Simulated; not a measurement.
# Lu2S4Rb2, PBE: a self-consistent calculation at fixed positions

Program: an electronic-structure code (development build), plane waves with its own PAW datasets. The cell is a slab in vacuum. It was generated, and needn't be a real material.

## Input

Lengths are in Å, energies in eV and positions fractional. Keys for the starting density, mixing and convergence are left out.

```yaml
crystal:
  lattice:
    - [4.034614, 0.0, 0.0]
    - [-2.102018, -7.800787, 0.0]
    - [0.0, 0.0, 23.21482986]
  atoms:
    - { symbol: Lu, position: [0.703557, 0.465062, 0.40975482] }
    - { symbol: Lu, position: [0.160603, 0.416956, 0.55873653] }
    - { symbol: S, position: [0.328809, 0.694325, 0.36614526] }
    - { symbol: S, position: [0.767049, 0.609255, 0.51814835] }
    - { symbol: S, position: [0.063146, 0.276795, 0.4447548] }
    - { symbol: S, position: [0.620131, 0.214498, 0.59685051] }
    - { symbol: Rb, position: [0.430018, 0.961545, 0.48450081] }
    - { symbol: Rb, position: [0.886609, 0.842398, 0.63385474] }
kpoints:
  mp_grid: { grid: [5, 3, 1], shift: [0.0, 0.5, 0.0] }
magnetization:
  spin_polarized: false
scf:
  occupations: { method: fermi_dirac }
  lower_state_search: "off"
hamiltonian:
  pseudopotentials: { kind: paw }
  xc: pbe
efield:
  axis: 3
  dipole_correction: true
basis:
  ecutwfc: 420
```

## Result

- Free energy: -39618.1147 eV per cell, -4952.2643 eV per atom (its zero depends on the PAW datasets)
- Energy extrapolated to zero smearing: -39618.0612 eV per cell
- Valence electrons: 92
- k-points at the start of the run: 8
- Spin: not polarised

Electrons near each atom are the smooth valence density's integral over a sphere (radii in Å: Lu 1.40, S 1.32, Rb 1.40). The spheres may overlap, only waves up to 11 Å⁻¹ are summed, and the values aren't ionic charges.

| Atom | Electrons |
|---|---|
| Lu 1 | 22.75 |
| Lu 2 | 22.80 |
| S 3 | 5.11 |
| S 4 | 5.38 |
| S 5 | 5.40 |
| S 6 | 5.32 |
| Rb 7 | 7.47 |
| Rb 8 | 7.45 |

Long-wave Fourier components of the smooth valence density, as the integral over the cell of the density times exp(-iG·r), in electrons:

| h k l | d, Å | Re | Im |
|---|---|---|---|
| 0 0 1 | 23.215 | -79.0 | -1.13 |
| 0 0 2 | 11.607 | 46.7 | 1.62 |
| 0 1 0 | 7.801 | -36.7 | -10.5 |
| 0 0 3 | 7.738 | -10.6 | -0.63 |
| 0 1 1 | 7.394 | 34.4 | 20.5 |
| 0 1 -1 | 7.394 | 30.7 | 2.35 |
| 0 1 2 | 6.474 | -24.5 | -24.1 |
| 0 1 -2 | 6.474 | -17.8 | -0.51 |
| 0 0 4 | 5.804 | -15.6 | -2.48 |
| 0 1 3 | 5.494 | 9.65 | 15.2 |
| 0 1 -3 | 5.494 | 1.04 | 3.38 |
| 0 1 4 | 4.656 | 6.18 | 5.00 |
| 0 1 -4 | 4.656 | 15.7 | -6.64 |
| 0 0 5 | 4.643 | 26.4 | 7.53 |

This state isn't known to be the ground state.
